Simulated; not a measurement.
# MgB, a composed functional: a self-consistent calculation at fixed positions

Program: an electronic-structure code (development build), plane waves with its own PAW datasets. The cell is a known structure type with other elements put in, then strained and with its atoms displaced. It was generated, and needn't be a real material.

## Input

Lengths are in Å, energies in eV and positions fractional. Keys for the starting density, mixing and convergence are left out.

```yaml
crystal:
  lattice:
    - [0.013083, 2.224633, 2.231737]
    - [2.189302, -0.009323, 2.254142]
    - [2.175549, 2.233285, 0.00443]
  atoms:
    - { symbol: Mg, position: [0.990089, 0.026583, 0.978879] }
    - { symbol: B, position: [0.485845, 0.486933, 0.523139] }
kpoints:
  mp_grid: { grid: [7, 7, 7], shift: [0.0, 0.5, 0.5] }
magnetization:
  spin_polarized: false
scf:
  occupations: { method: fermi_dirac }
  lower_state_search: "off"
hamiltonian:
  pseudopotentials: { kind: paw }
  xc: { exchange: { pbe: 0.66, b88: 0.34 }, correlation: lda }
basis:
  ecutwfc: 420
```

## Result

- Free energy: -2094.0282 eV per cell, -1047.0141 eV per atom (its zero depends on the PAW datasets)
- Energy extrapolated to zero smearing: -2094.0107 eV per cell
- Valence electrons: 13
- k-points at the start of the run: 172
- Spin: not polarised

Electrons near each atom are the smooth valence density's integral over a sphere (radii in Å: Mg 1.40, B 1.15). The spheres may overlap, only waves up to 11 Å⁻¹ are summed, and the values aren't ionic charges.

| Atom | Electrons |
|---|---|
| Mg 1 | 9.76 |
| B 2 | 2.76 |

Long-wave Fourier components of the smooth valence density, as its integral over the cell times exp(-iG·r), in electrons:

| h k l | d, Å | Re | Im |
|---|---|---|---|
| 0 1 0 | 2.576 | 5.47 | -1.21 |
| 1 1 1 | 2.562 | 5.55 | 0.16 |
| 0 0 1 | 2.555 | 5.50 | 1.05 |
| 1 0 0 | 2.542 | 5.53 | 0.32 |
| 1 1 0 | 2.240 | 6.84 | -0.50 |
| 1 0 1 | 2.234 | 6.75 | 1.13 |
| 0 1 1 | 2.176 | 6.67 | -0.25 |
| 0 1 -1 | 1.588 | 4.74 | -1.39 |
| 2 1 1 | 1.575 | 4.90 | 0.45 |
| 1 2 1 | 1.571 | 4.84 | -0.65 |
| 1 -1 0 | 1.559 | 4.73 | 1.08 |
| 1 1 2 | 1.558 | 4.79 | 0.74 |
| 1 0 -1 | 1.552 | 4.82 | -0.30 |
| 1 2 0 | 1.355 | 3.95 | -1.10 |

This state isn't known to be the ground state.
